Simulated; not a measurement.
# Ir2B2Ba, PBE: a self-consistent calculation at fixed positions

Program: an electronic-structure code (development build), plane waves with its own PAW datasets. The cell matches entry 7209455 of the Crystallography Open Database, at 1.005 times its volume per atom.

## Input

Lengths are in Å, energies in eV and positions fractional. Keys for the starting density, mixing and convergence are left out.

```yaml
crystal:
  lattice:
    - [0.0, 3.941434, 0.0]
    - [3.941434, 0.0, 0.0]
    - [1.970717, 1.970717, -5.712826]
  atoms:
    - { symbol: Ir, position: [0.75, 0.25, 0.5] }
    - { symbol: Ir, position: [0.25, 0.75, 0.5] }
    - { symbol: B, position: [0.375, 0.375, 0.25] }
    - { symbol: B, position: [0.625, 0.625, 0.75] }
    - { symbol: Ba, position: [0.0, 0.0, 0.0] }
kpoints:
  mp_grid: { grid: [5, 5, 3], shift: [0.5, 0.5, 0.5] }
magnetization:
  spin_polarized: false
scf:
  occupations: { method: fermi_dirac }
  lower_state_search: "off"
hamiltonian:
  pseudopotentials: { kind: paw }
  xc: pbe
basis:
  ecutwfc: 420
```

## Result

- Free energy: -30131.3849 eV per cell, -6026.2770 eV per atom (its zero depends on the PAW datasets)
- Energy extrapolated to zero smearing: -30131.3351 eV per cell
- Valence electrons: 50
- k-points at the start of the run: 24
- Spin: not polarised

Electrons near each atom are the smooth valence density's integral over a sphere (radii in Å: Ir 1.40, B 1.15, Ba 1.40). The spheres may overlap, only waves up to 11 Å⁻¹ are summed, and the values aren't ionic charges.

| Atom | Electrons |
|---|---|
| Ir 1 | 15.87 |
| Ir 2 | 15.87 |
| B 3 | 2.44 |
| B 4 | 2.44 |
| Ba 5 | 7.44 |

Long-wave Fourier components of the smooth valence density, as its integral over the cell times exp(-iG·r), in electrons:

| h k l | d, Å | Re | Im |
|---|---|---|---|
| 0 0 1 | 5.713 | -21.9 | 0.00 |
| 0 1 0 | 3.726 | 2.31 | 0.00 |
| 1 0 0 | 3.726 | 2.31 | 0.00 |
| 0 1 1 | 3.726 | 2.31 | 0.00 |
| 1 0 1 | 3.726 | 2.31 | 0.00 |
| 0 0 2 | 2.856 | 19.4 | 0.00 |
| 1 1 1 | 2.787 | -13.1 | 0.00 |
| 1 -1 0 | 2.787 | -13.1 | 0.00 |
| 0 1 2 | 2.739 | 4.33 | 0.00 |
| 0 1 -1 | 2.739 | 4.33 | 0.00 |
| 1 0 2 | 2.739 | 4.33 | 0.00 |
| 1 0 -1 | 2.739 | 4.33 | 0.00 |
| 1 1 0 | 2.505 | 18.4 | 0.00 |
| 1 1 2 | 2.505 | 18.4 | 0.00 |

This state isn't known to be the ground state.
